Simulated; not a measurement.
# Li3BrN, PBE: a self-consistent calculation at fixed positions

Program: an electronic-structure code (development build), plane waves with its own PAW datasets. The cell is a known structure type with other elements put in, at an estimated volume. It was generated, and needn't be a real material.

## Input

Lengths are in Å, energies in eV and positions fractional. Keys for the starting density, mixing and convergence are left out.

```yaml
crystal:
  lattice:
    - [4.085642, 0.0, 0.0]
    - [0.0, 4.085642, 0.0]
    - [0.0, 0.0, 4.085642]
  atoms:
    - { symbol: Li, position: [0.5, 0.0, 0.0] }
    - { symbol: Li, position: [0.0, 0.5, 0.0] }
    - { symbol: Li, position: [0.0, 0.0, 0.5] }
    - { symbol: Br, position: [0.5, 0.5, 0.5] }
    - { symbol: "N", position: [0.0, 0.0, 0.0] }
kpoints:
  mp_grid: { grid: [5, 5, 5], shift: [0.0, 0.0, 0.0] }
magnetization:
  spin_polarized: false
scf:
  occupations: { method: fermi_dirac, width: 0.0493 }
  lower_state_search: "off"
hamiltonian:
  pseudopotentials: { kind: paw }
  xc: pbe
basis:
  ecutwfc: 420
```

## Result

- Free energy: -3784.0349 eV per cell, -756.8070 eV per atom (its zero depends on the PAW datasets)
- Energy extrapolated to zero smearing: -3784.0072 eV per cell
- Valence electrons: 21
- k-points at the start of the run: 10
- Spin: not polarised

Electrons near each atom are the smooth valence density's integral over a sphere (radii in Å: Li 1.40, Br 1.40, N 1.02). The spheres may overlap, only waves up to 11 Å⁻¹ are summed, and the values aren't ionic charges.

| Atom | Electrons |
|---|---|
| Li 1 | 3.05 |
| Li 2 | 3.05 |
| Li 3 | 3.05 |
| Br 4 | 6.09 |
| N 5 | 4.65 |

Long-wave Fourier components of the smooth valence density, as its integral over the cell times exp(-iG·r), in electrons:

| h k l | d, Å | Re | Im |
|---|---|---|---|
| 0 0 1 | 4.086 | 2.12 | 0.00 |
| 0 1 0 | 4.086 | 2.12 | 0.00 |
| 1 0 0 | 4.086 | 2.12 | 0.00 |
| 0 1 1 | 2.889 | 4.25 | 0.00 |
| 0 1 -1 | 2.889 | 4.25 | 0.00 |
| 1 0 1 | 2.889 | 4.25 | 0.00 |
| 1 0 -1 | 2.889 | 4.25 | 0.00 |
| 1 1 0 | 2.889 | 4.25 | 0.00 |
| 1 -1 0 | 2.889 | 4.25 | 0.00 |
| 1 1 1 | 2.359 | -3.87 | 0.00 |
| 1 1 -1 | 2.359 | -3.87 | 0.00 |
| 1 -1 1 | 2.359 | -3.87 | 0.00 |
| 1 -1 -1 | 2.359 | -3.87 | 0.00 |
| 0 0 2 | 2.043 | 7.41 | 0.00 |

This state isn't known to be the ground state.
